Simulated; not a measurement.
# IrMg, a composed functional: a self-consistent calculation at fixed positions

Program: an electronic-structure code (development build), plane waves with its own PAW datasets. The cell is a known structure type with other elements put in, then strained and with its atoms displaced. It was generated, and needn't be a real material.

## Input

Lengths are in Å, energies in eV and positions fractional. Keys for the starting density, mixing and convergence are left out.

```yaml
crystal:
  lattice:
    - [3.165787, 0.027968, -0.054413]
    - [0.027968, 3.09899, -0.0135]
    - [-0.054413, -0.0135, 3.091508]
  atoms:
    - { symbol: Ir, position: [0.498432, 0.533153, 0.498327] }
    - { symbol: Mg, position: [0.017966, 0.990459, 0.00329] }
kpoints:
  mp_grid: { grid: [4, 4, 4], shift: [0, 0, 0] }
magnetization:
  spin_polarized: false
scf:
  occupations: { method: fermi_dirac }
hamiltonian:
  pseudopotentials: { kind: paw }
  xc:
    exchange: pbe
    correlation: pbe
    exx: { coeff: 0.285, omega: 0.295 }
basis:
  ecutwfc: 420
```

## Result

The hybrid ran on the mesh above. Its free energy and density were then corrected to a 6×6×6 mesh, by adding the change that a PBE run showed between the two meshes.

- Free energy: -13861.9123 eV per cell, -6930.9562 eV per atom (its zero depends on the PAW datasets)
- Valence electrons: 27
- k-points at the start of the run: 36
- Spin: not polarised

Electrons near each atom are the smooth valence density's integral over a sphere (radii in Å: Ir 1.40, Mg 1.40). The spheres may overlap, only waves up to 11 Å⁻¹ are summed, and the values aren't ionic charges.

| Atom | Electrons |
|---|---|
| Ir 1 | 15.95 |
| Mg 2 | 9.51 |

Long-wave Fourier components of the smooth valence density, as its integral over the cell times exp(-iG·r), in electrons:

| h k l | d, Å | Re | Im |
|---|---|---|---|
| 1 0 0 | 3.164 | -3.23 | -0.94 |
| 0 1 0 | 3.099 | -2.83 | 2.59 |
| 0 0 1 | 3.090 | -3.03 | -0.26 |
| 1 0 -1 | 2.250 | 13.1 | -0.57 |
| 1 1 0 | 2.233 | 12.8 | -1.67 |
| 0 1 -1 | 2.197 | 12.6 | -0.96 |
| 1 -1 0 | 2.195 | 12.5 | 0.40 |
| 0 1 1 | 2.179 | 12.5 | -1.06 |
| 1 0 1 | 2.173 | 12.5 | -0.67 |
| 1 1 -1 | 1.837 | 0.70 | 0.83 |
| 1 -1 -1 | 1.805 | 0.75 | -1.77 |
| 1 1 1 | 1.785 | 0.85 | 0.45 |
| 1 -1 1 | 1.774 | 0.84 | -2.02 |
| 2 0 0 | 1.582 | 8.00 | -1.01 |

This state isn't known to be the ground state.
